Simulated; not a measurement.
# IrCe2In8, PBE +U: a self-consistent calculation at fixed positions

Program: an electronic-structure code (development build), plane waves with its own PAW datasets. The cell is strained, with displaced atoms. It was generated, and needn't be a real material.

## Input

Lengths are in Å, energies in eV and positions fractional. Keys for the starting density, mixing and convergence are left out.

```yaml
crystal:
  lattice:
    - [4.613052, -0.011795, -0.028922]
    - [-0.011795, 4.633188, -0.011326]
    - [-0.07551, -0.02957, 12.044039]
  atoms:
    - { symbol: Ir, position: [0.980973, 0.988221, 0.500266] }
    - { symbol: Ce, position: [0.021071, 0.950047, 0.802492] }
    - { symbol: Ce, position: [0.997738, 0.992216, 0.199853] }
    - { symbol: In, position: [0.508656, 0.034625, 0.993334] }
    - { symbol: In, position: [0.021675, 0.507486, 0.994115] }
    - { symbol: In, position: [0.908288, 0.502295, 0.621065] }
    - { symbol: In, position: [0.497774, 0.942454, 0.602992] }
    - { symbol: In, position: [0.02674, 0.494763, 0.36709] }
    - { symbol: In, position: [0.564005, 0.953121, 0.393482] }
    - { symbol: In, position: [0.539097, 0.505248, 0.812628] }
    - { symbol: In, position: [0.474975, 0.501943, 0.185737] }
kpoints:
  mp_grid: { grid: [4, 4, 2], shift: [0.0, 0.5, 0.5] }
magnetization:
  spin_polarized: false
scf:
  occupations: { method: fermi_dirac, width: 0.0161 }
hamiltonian:
  pseudopotentials: { kind: paw }
  xc: pbe
  hubbard:
    projectors: all-electron-ortho-atomic
    sites:
      - { species: Ce, l: f, u_eff: 5.59 }
      - { species: Ir, l: d, u_eff: 2.12 }
basis:
  ecutwfc: 420
```

## Result

- Free energy: -69865.1014 eV per cell, -6351.3729 eV per atom (its zero depends on the PAW datasets)
- Energy extrapolated to zero smearing: -69865.0972 eV per cell
- Valence electrons: 145
- k-points at the start of the run: 16
- Spin: not polarised

Electrons near each atom are the smooth valence density's integral over a sphere (radii in Å: Ir 1.40, Ce 1.40, In 1.40). The spheres may overlap, only waves up to 11 Å⁻¹ are summed, and the values aren't ionic charges.

| Atom | Electrons |
|---|---|
| Ir 1 | 16.32 |
| Ce 2 | 9.39 |
| Ce 3 | 9.38 |
| In 4 | 11.50 |
| In 5 | 11.52 |
| In 6 | 11.62 |
| In 7 | 11.76 |
| In 8 | 11.59 |
| In 9 | 11.88 |
| In 10 | 11.56 |
| In 11 | 11.51 |

Eigenvalues of the Hubbard occupation matrices (for one spin):

- Ir 1 5d: 0.79 0.80 0.82 0.88 0.89
- Ce 2 4f: 0.00 0.00 0.01 0.01 0.01 0.01 0.42
- Ce 3 4f: 0.00 0.00 0.01 0.01 0.01 0.01 0.44

Long-wave Fourier components of the smooth valence density, as its integral over the cell times exp(-iG·r), in electrons:

| h k l | d, Å | Re | Im |
|---|---|---|---|
| 0 0 1 | 12.043 | -11.8 | 0.14 |
| 0 0 2 | 6.022 | 11.8 | 1.84 |
| 0 1 0 | 4.633 | 7.25 | 8.83 |
| 1 0 0 | 4.613 | 8.16 | 8.32 |
| 0 1 -1 | 4.331 | -14.8 | -6.25 |
| 1 0 -1 | 4.326 | -8.59 | -6.14 |
| 0 1 1 | 4.317 | -20.0 | -6.52 |
| 1 0 1 | 4.290 | -18.4 | -9.69 |
| 0 0 3 | 4.014 | -1.61 | 4.05 |
| 1 0 -2 | 3.684 | 8.60 | -0.24 |
| 0 1 -2 | 3.681 | 19.3 | -1.61 |
| 0 1 2 | 3.663 | 19.2 | -0.71 |
| 1 0 2 | 3.640 | 10.3 | 3.93 |
| 1 -1 0 | 3.277 | -8.18 | 2.22 |

This state isn't known to be the ground state.
